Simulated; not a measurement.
# Li4O6Ti2, a composed functional: a self-consistent calculation at fixed positions

Program: an electronic-structure code (development build), plane waves with its own PAW datasets. The cell is a known structure type with other elements put in, at an estimated volume. It was generated, and needn't be a real material.

## Input

Lengths are in Å, energies in eV and positions fractional. Keys for the starting density, mixing and convergence are left out.

```yaml
crystal:
  lattice:
    - [2.65193217, 4.42776449, 0.0]
    - [2.65193217, -4.42776449, 0.0]
    - [2.03159686, 0.0, -4.90518931]
  atoms:
    - { symbol: Li, position: [0.733, 0.267, 0.75] }
    - { symbol: Li, position: [0.267, 0.733, 0.25] }
    - { symbol: O, position: [0.5, 0.0, 0.5] }
    - { symbol: O, position: [0.0, 0.5, 0.0] }
    - { symbol: Ti, position: [0.0919, 0.9081, 0.75] }
    - { symbol: Ti, position: [0.9081, 0.0919, 0.25] }
    - { symbol: O, position: [0.8394, 0.6762, 0.5221] }
    - { symbol: O, position: [0.3238, 0.1606, 0.9779] }
    - { symbol: O, position: [0.1606, 0.3238, 0.4779] }
    - { symbol: O, position: [0.6762, 0.8394, 0.0221] }
    - { symbol: Li, position: [0.4195, 0.5805, 0.75] }
    - { symbol: Li, position: [0.5805, 0.4195, 0.25] }
kpoints:
  mp_grid: { grid: [4, 4, 4], shift: [0.0, 0.0, 0.0] }
magnetization:
  spin_polarized: false
scf:
  occupations: { method: tetrahedron }
  lower_state_search: "off"
hamiltonian:
  pseudopotentials: { kind: paw }
  xc:
    exchange: { pbe: { weight: 1.0, kappa: 1.227, mu: 0.1337 } }
    correlation: pbesol
basis:
  ecutwfc: 420
```

## Result

- Free energy: -9159.8076 eV per cell, -763.3173 eV per atom (its zero depends on the PAW datasets)
- Valence electrons: 72
- k-points at the start of the run: 24
- Spin: not polarised

Electrons near each atom are the smooth valence density's integral over a sphere (radii in Å: Li 1.40, O 0.95, Ti 1.40). The spheres may overlap, only waves up to 11 Å⁻¹ are summed, and the values aren't ionic charges.

| Atom | Electrons |
|---|---|
| Li 1 | 3.44 |
| Li 2 | 3.44 |
| O 3 | 5.67 |
| O 4 | 5.67 |
| Ti 5 | 11.20 |
| Ti 6 | 11.20 |
| O 7 | 5.63 |
| O 8 | 5.63 |
| O 9 | 5.63 |
| O 10 | 5.63 |
| Li 11 | 3.36 |
| Li 12 | 3.36 |

Long-wave Fourier components of the smooth valence density, as its integral over the cell times exp(-iG·r), in electrons:

| h k l | d, Å | Re | Im |
|---|---|---|---|
| 1 -1 0 | 4.428 | 5.72 | 0.00 |
| 0 1 0 | 4.288 | 11.4 | 0.00 |
| 1 0 0 | 4.288 | 11.4 | 0.00 |
| 0 1 1 | 3.949 | -7.42 | 0.00 |
| 1 0 1 | 3.949 | 7.42 | 0.00 |
| 1 -1 1 | 3.287 | 13.7 | 0.00 |
| 1 -1 -1 | 3.287 | -13.7 | 0.00 |
| 0 1 -1 | 2.797 | 5.30 | 0.00 |
| 1 0 -1 | 2.797 | -5.30 | 0.00 |
| 1 -2 0 | 2.529 | -1.06 | 0.00 |
| 2 -1 0 | 2.529 | -1.06 | 0.00 |
| 0 1 2 | 2.524 | -2.43 | 0.00 |
| 1 0 2 | 2.524 | -2.43 | 0.00 |
| 2 -1 1 | 2.453 | -4.32 | 0.00 |

This state isn't known to be the ground state.
